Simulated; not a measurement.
# Fe4O8H4, a composed functional: a self-consistent calculation at fixed positions

Program: an electronic-structure code (development build), plane waves with its own PAW datasets. The cell is strained, with displaced atoms. It was generated, and needn't be a real material.

## Input

Lengths are in Å, energies in eV and positions fractional. Keys for the starting density, mixing and convergence are left out.

```yaml
crystal:
  lattice:
    - [9.845956, 0.051805, 0.029731]
    - [0.015716, 3.042472, -0.057587]
    - [0.013746, -0.087768, 4.737088]
  atoms:
    - { symbol: Fe, position: [0.854441, 0.218723, 0.042926] }
    - { symbol: Fe, position: [0.642698, 0.759842, 0.533702] }
    - { symbol: Fe, position: [0.361397, 0.247635, 0.459301] }
    - { symbol: Fe, position: [0.153281, 0.767145, 0.938032] }
    - { symbol: O, position: [0.205699, 0.275538, 0.704917] }
    - { symbol: O, position: [0.302226, 0.735097, 0.224349] }
    - { symbol: O, position: [0.711056, 0.246386, 0.773559] }
    - { symbol: O, position: [0.803476, 0.781278, 0.305533] }
    - { symbol: O, position: [0.05734, 0.261836, 0.203547] }
    - { symbol: O, position: [0.447021, 0.780115, 0.682019] }
    - { symbol: O, position: [0.545047, 0.266906, 0.313555] }
    - { symbol: O, position: [0.956265, 0.755368, 0.790809] }
    - { symbol: H, position: [0.079312, 0.252527, 0.417865] }
    - { symbol: H, position: [0.407894, 0.744724, 0.898819] }
    - { symbol: H, position: [0.584191, 0.251848, 0.089133] }
    - { symbol: H, position: [0.93269, 0.729292, 0.558128] }
kpoints:
  mp_grid: { grid: [2, 6, 4], shift: [0.0, 0.0, 0.5] }
magnetization:
  spin_polarized: false
scf:
  occupations: { method: fermi_dirac, width: 0.0602 }
  lower_state_search: "off"
hamiltonian:
  pseudopotentials: { kind: paw }
  xc: { exchange: pbe, correlation: pbe }
basis:
  ecutwfc: 420
```

## Result

- Free energy: -22519.3119 eV per cell, -1407.4570 eV per atom (its zero depends on the PAW datasets)
- Energy extrapolated to zero smearing: -22519.2168 eV per cell
- Valence electrons: 116
- k-points at the start of the run: 24
- Spin: not polarised

Electrons near each atom are the smooth valence density's integral over a sphere (radii in Å: Fe 1.40, O 0.95, H 0.66). The spheres may overlap, only waves up to 11 Å⁻¹ are summed, and the values aren't ionic charges.

| Atom | Electrons |
|---|---|
| Fe 1 | 15.89 |
| Fe 2 | 16.07 |
| Fe 3 | 16.37 |
| Fe 4 | 15.95 |
| O 5 | 5.63 |
| O 6 | 5.58 |
| O 7 | 5.58 |
| O 8 | 5.60 |
| O 9 | 5.73 |
| O 10 | 5.75 |
| O 11 | 5.73 |
| O 12 | 5.68 |
| H 13 | 0.88 |
| H 14 | 0.76 |
| H 15 | 0.72 |
| H 16 | 0.72 |

Long-wave Fourier components of the smooth valence density, as its integral over the cell times exp(-iG·r), in electrons:

| h k l | d, Å | Re | Im |
|---|---|---|---|
| 1 0 0 | 9.845 | -1.04 | -1.01 |
| 2 0 0 | 4.923 | -12.6 | 1.48 |
| 0 0 1 | 4.734 | -3.97 | 0.99 |
| 1 0 1 | 4.277 | 35.8 | 0.88 |
| 1 0 -1 | 4.256 | 32.5 | -2.10 |
| 2 0 1 | 3.423 | 9.39 | -1.33 |
| 2 0 -1 | 3.402 | -14.0 | 1.58 |
| 3 0 0 | 3.282 | -1.79 | -0.57 |
| 0 1 0 | 3.041 | 4.28 | 0.07 |
| 1 1 0 | 2.914 | 1.78 | 2.87 |
| 1 -1 0 | 2.897 | 0.47 | 2.82 |
| 3 0 1 | 2.705 | -31.1 | 1.48 |
| 3 0 -1 | 2.689 | -31.0 | 2.54 |
| 0 1 -1 | 2.603 | 13.9 | -1.37 |

This state isn't known to be the ground state.
